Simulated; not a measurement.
# O9W2Li, a composed functional: a self-consistent calculation at fixed positions

Program: an electronic-structure code (development build), plane waves with its own PAW datasets. The system is an isolated atom, molecule or cluster in a periodic box.

## Input

Lengths are in Å, energies in eV and positions fractional. Keys for the starting density, mixing and convergence are left out.

```yaml
crystal:
  lattice:
    - [14.37499, 0.0, 0.0]
    - [0.0, 15.219332, 0.0]
    - [0.0, 0.0, 13.115032]
  atoms:
    - { symbol: O, position: [0.463505447, 0.543192181, 0.439901065] }
    - { symbol: W, position: [0.425964586, 0.425652364, 0.482624664] }
    - { symbol: O, position: [0.362658045, 0.401358192, 0.3743018] }
    - { symbol: O, position: [0.335092414, 0.455957567, 0.571646755] }
    - { symbol: W, position: [0.58258791, 0.567086076, 0.51871964] }
    - { symbol: O, position: [0.664907586, 0.53610833, 0.432542073] }
    - { symbol: O, position: [0.647384696, 0.591338916, 0.632715332] }
    - { symbol: O, position: [0.556435695, 0.683497942, 0.477431921] }
    - { symbol: O, position: [0.543701514, 0.452752501, 0.563260784] }
    - { symbol: O, position: [0.449091409, 0.316502058, 0.527790542] }
    - { symbol: Li, position: [0.407702789, 0.660348746, 0.476281946] }
    - { symbol: O, position: [0.533054964, 0.389606712, 0.367284668] }
kpoints:
  mp_grid: { grid: [1, 1, 1], shift: [0, 0, 0] }
magnetization:
  spin_polarized: false
scf:
  occupations: { method: gaussian, width: 0.0489 }
hamiltonian:
  pseudopotentials: { kind: paw }
  xc:
    exchange: pbe
    correlation: pbe
    exx: { coeff: 0.158, omega: 0.138 }
basis:
  ecutwfc: 420
```

## Result

- Free energy: -26065.1153 eV per cell, -2172.0929 eV per atom (its zero depends on the PAW datasets)
- Valence electrons: 85
- k-points at the start of the run: 1
- Spin: not polarised

Electrons near each atom are the smooth valence density's integral over a sphere (radii in Å: O 0.95, W 1.40, Li 1.40). The spheres may overlap, only waves up to 11 Å⁻¹ are summed, and the values aren't ionic charges.

| Atom | Electrons |
|---|---|
| O 1 | 5.77 |
| W 2 | 14.01 |
| O 3 | 5.63 |
| O 4 | 5.56 |
| W 5 | 13.93 |
| O 6 | 5.72 |
| O 7 | 5.56 |
| O 8 | 5.53 |
| O 9 | 5.69 |
| O 10 | 5.54 |
| Li 11 | 2.56 |
| O 12 | 5.17 |

Long-wave Fourier components of the smooth valence density, as its integral over the cell times exp(-iG·r), in electrons:

| h k l | d, Å | Re | Im |
|---|---|---|---|
| 0 1 0 | 15.219 | -68.1 | -2.96 |
| 1 0 0 | 14.375 | -68.0 | 1.38 |
| 0 0 1 | 13.115 | -74.6 | -4.07 |
| 1 1 0 | 10.450 | 39.6 | 1.53 |
| 1 -1 0 | 10.450 | 67.5 | -4.81 |
| 0 1 1 | 9.935 | 55.3 | 4.52 |
| 0 1 -1 | 9.935 | 63.8 | -1.29 |
| 1 0 1 | 9.689 | 56.7 | 3.56 |
| 1 0 -1 | 9.689 | 63.8 | -5.04 |
| 1 1 1 | 8.173 | -29.5 | -4.81 |
| 1 1 -1 | 8.173 | -41.0 | 3.33 |
| 1 -1 1 | 8.173 | -59.4 | 0.64 |
| 1 -1 -1 | 8.173 | -59.0 | 5.17 |
| 0 2 0 | 7.610 | 31.8 | 5.06 |

This state isn't known to be the ground state.
